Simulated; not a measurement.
# O2NiEu, B3LYP: a self-consistent calculation at fixed positions

Program: an electronic-structure code (development build), plane waves with its own PAW datasets. The cell is a known structure type with other elements put in, then strained and with its atoms displaced. It was generated, and needn't be a real material.

## Input

Lengths are in Å, energies in eV and positions fractional. Keys for the starting density, mixing and convergence are left out.

```yaml
crystal:
  lattice:
    - [0.035044, 3.135368, -0.06311]
    - [2.829155, -1.535029, 0.066068]
    - [-0.805847, 1.674556, -5.511248]
  atoms:
    - { symbol: O, position: [0.278417, 0.755597, 0.195366], spin: 0.0 }
    - { symbol: O, position: [0.724303, 0.22023, 0.798763], spin: 0.0 }
    - { symbol: Ni, position: [0.003711, 0.012947, 0.990161], spin: 2.0 }
    - { symbol: Eu, position: [0.488595, 0.494222, 0.506674], spin: -7.0 }
kpoints:
  mp_grid: { grid: [7, 6, 4], shift: [0, 0, 0] }
magnetization:
  spin_polarized: true
scf:
  occupations: { method: fermi_dirac }
hamiltonian:
  pseudopotentials: { kind: paw }
  xc: b3lyp
basis:
  ecutwfc: 420
```

## Result

- Free energy: -15767.2215 eV per cell, -3941.8054 eV per atom (its zero depends on the PAW datasets)
- Energy extrapolated to zero smearing: -15767.2215 eV per cell
- Valence electrons: 47
- k-points at the start of the run: 86
- Spin: collinear
- Total spin moment of the cell: about -5.0 μB

Electrons near each atom are the smooth valence density's integral over a sphere (radii in Å: O 0.95, Ni 1.38, Eu 1.40). The spheres may overlap, only waves up to 11 Å⁻¹ are summed, and the values aren't ionic charges. The spin moments are the program's own, from other spheres that don't overlap.

| Atom | Electrons | Spin moment, μB |
|---|---|---|
| O 1 | 5.71 | 0.18 |
| O 2 | 5.75 | 0.17 |
| Ni 3 | 17.47 | 1.63 |
| Eu 4 | 15.07 | -6.67 |

Long-wave Fourier components of the smooth valence density, as its integral over the cell times exp(-iG·r), in electrons:

| h k l | d, Å | Re | Im |
|---|---|---|---|
| 0 0 1 | 5.466 | 5.91 | 1.63 |
| 0 1 0 | 2.809 | 4.71 | -1.32 |
| 0 0 2 | 2.733 | 14.9 | 0.57 |
| 1 0 0 | 2.713 | 2.45 | -0.93 |
| 1 -1 1 | 2.696 | 1.55 | 1.73 |
| 0 1 -1 | 2.680 | 13.8 | -1.58 |
| 1 0 1 | 2.659 | 13.2 | 0.67 |
| 1 -1 0 | 2.557 | 12.8 | 1.70 |
| 0 1 1 | 2.349 | 26.7 | 0.41 |
| 1 -1 2 | 2.300 | 25.0 | 1.45 |
| 1 0 -1 | 2.252 | 24.9 | -0.33 |
| 1 0 2 | 2.161 | 1.24 | 1.11 |
| 0 1 -2 | 2.139 | -0.37 | -3.24 |
| 1 -1 -1 | 2.062 | 2.14 | -0.28 |

This state isn't known to be the ground state.
